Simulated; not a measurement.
# Er2In2Pd4, r2SCAN: a self-consistent calculation at fixed positions

Program: an electronic-structure code (development build), plane waves with its own PAW datasets. The cell is a known structure type with other elements put in, then strained and with its atoms displaced. It was generated, and needn't be a real material.

## Input

Lengths are in Å, energies in eV and positions fractional. Keys for the starting density, mixing and convergence are left out.

```yaml
crystal:
  lattice:
    - [2.293173, 3.915113, -0.01882]
    - [-2.365522, 3.956884, -0.064509]
    - [0.092019, -0.096894, 9.303661]
  atoms:
    - { symbol: Er, position: [0.337978, 0.342619, 0.244956] }
    - { symbol: Er, position: [0.679404, 0.672836, 0.752354] }
    - { symbol: In, position: [0.999835, 0.001291, 0.99853] }
    - { symbol: In, position: [0.984913, 0.009964, 0.503142] }
    - { symbol: Pd, position: [0.325993, 0.323801, 0.579224] }
    - { symbol: Pd, position: [0.679911, 0.657424, 0.07776] }
    - { symbol: Pd, position: [0.335981, 0.332929, 0.913348] }
    - { symbol: Pd, position: [0.659603, 0.669234, 0.419367] }
kpoints:
  mp_grid: { grid: [5, 5, 2], shift: [0.5, 0.5, 0.5] }
magnetization:
  spin_polarized: true
scf:
  occupations: { method: fermi_dirac }
hamiltonian:
  pseudopotentials: { kind: paw }
  xc: r2scan
basis:
  ecutwfc: 500
```

## Result

- Free energy: -63372.5183 eV per cell, -7921.5648 eV per atom (its zero depends on the PAW datasets)
- Energy extrapolated to zero smearing: -63372.4078 eV per cell
- Valence electrons: 142
- k-points at the start of the run: 25
- Spin: collinear
- Total spin moment of the cell: about 5.9 μB

Electrons near each atom are the smooth valence density's integral over a sphere (radii in Å: Er 1.40, In 1.40, Pd 1.40). The spheres may overlap, only waves up to 11 Å⁻¹ are summed, and the values aren't ionic charges. The spin moments are the program's own, from other spheres that don't overlap.

| Atom | Electrons | Spin moment, μB |
|---|---|---|
| Er 1 | 19.71 | 2.87 |
| Er 2 | 19.72 | 2.88 |
| In 3 | 11.57 | 0.00 |
| In 4 | 11.57 | 0.00 |
| Pd 5 | 17.34 | -0.01 |
| Pd 6 | 17.35 | 0.00 |
| Pd 7 | 17.34 | 0.00 |
| Pd 8 | 17.32 | 0.00 |

Long-wave Fourier components of the smooth valence density, as its integral over the cell times exp(-iG·r), in electrons:

| h k l | d, Å | Re | Im |
|---|---|---|---|
| 0 0 1 | 9.301 | 0.72 | 1.06 |
| 0 0 2 | 4.650 | 15.8 | 0.18 |
| 0 1 0 | 4.040 | -26.3 | -0.57 |
| 1 0 0 | 3.977 | -24.6 | 1.80 |
| 1 1 0 | 3.935 | -27.5 | 1.26 |
| 0 1 -1 | 3.743 | 3.33 | -1.42 |
| 0 1 1 | 3.669 | -6.57 | 2.41 |
| 1 0 1 | 3.665 | -4.96 | 1.87 |
| 1 1 -1 | 3.651 | -4.75 | 4.01 |
| 1 0 -1 | 3.649 | 5.86 | -1.05 |
| 1 1 1 | 3.597 | 5.50 | -2.72 |
| 0 0 3 | 3.100 | -3.07 | 0.64 |
| 0 1 -2 | 3.092 | 19.5 | -0.66 |
| 1 1 -2 | 3.035 | 16.7 | -3.53 |

This state isn't known to be the ground state. An open f shell has many self-consistent states, and a run often ends in a higher one.
